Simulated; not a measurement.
# Tl3SnB, PBE: a self-consistent calculation at fixed positions

Program: an electronic-structure code (development build), plane waves with its own PAW datasets. The cell is a known structure type with other elements put in, at an estimated volume. It was generated, and needn't be a real material.

## Input

Lengths are in Å, energies in eV and positions fractional. Keys for the starting density, mixing and convergence are left out.

```yaml
crystal:
  lattice:
    - [5.024226, 0.0, 0.0]
    - [0.0, 5.024226, 0.0]
    - [0.0, 0.0, 5.024226]
  atoms:
    - { symbol: Tl, position: [0.0, 0.5, 0.5] }
    - { symbol: Tl, position: [0.5, 0.0, 0.5] }
    - { symbol: Tl, position: [0.5, 0.5, 0.0] }
    - { symbol: Sn, position: [0.0, 0.0, 0.0] }
    - { symbol: B, position: [0.5, 0.5, 0.5] }
kpoints:
  mp_grid: { grid: [4, 4, 4], shift: [0.5, 0.5, 0.5] }
magnetization:
  spin_polarized: false
scf:
  occupations: { method: fermi_dirac }
  lower_state_search: "off"
hamiltonian:
  pseudopotentials: { kind: paw }
  xc: pbe
basis:
  ecutwfc: 420
```

## Result

- Free energy: -40509.6111 eV per cell, -8101.9222 eV per atom (its zero depends on the PAW datasets)
- Energy extrapolated to zero smearing: -40509.5983 eV per cell
- Valence electrons: 56
- k-points at the start of the run: 4
- Spin: not polarised

Electrons near each atom are the smooth valence density's integral over a sphere (radii in Å: Tl 1.40, Sn 1.40, B 1.15). The spheres may overlap, only waves up to 11 Å⁻¹ are summed, and the values aren't ionic charges.

| Atom | Electrons |
|---|---|
| Tl 1 | 11.30 |
| Tl 2 | 11.30 |
| Tl 3 | 11.30 |
| Sn 4 | 12.02 |
| B 5 | 2.48 |

Long-wave Fourier components of the smooth valence density, as its integral over the cell times exp(-iG·r), in electrons:

| h k l | d, Å | Re | Im |
|---|---|---|---|
| 0 0 1 | 5.024 | -1.27 | 0.00 |
| 0 1 0 | 5.024 | -1.27 | 0.00 |
| 1 0 0 | 5.024 | -1.27 | 0.00 |
| 0 1 1 | 3.553 | 2.85 | 0.00 |
| 0 1 -1 | 3.553 | 2.85 | 0.00 |
| 1 0 1 | 3.553 | 2.85 | 0.00 |
| 1 0 -1 | 3.553 | 2.85 | 0.00 |
| 1 1 0 | 3.553 | 2.85 | 0.00 |
| 1 -1 0 | 3.553 | 2.85 | 0.00 |
| 1 1 1 | 2.901 | 26.5 | 0.00 |
| 1 1 -1 | 2.901 | 26.5 | 0.00 |
| 1 -1 1 | 2.901 | 26.5 | 0.00 |
| 1 -1 -1 | 2.901 | 26.5 | 0.00 |
| 0 0 2 | 2.512 | 24.4 | 0.00 |

This state isn't known to be the ground state.
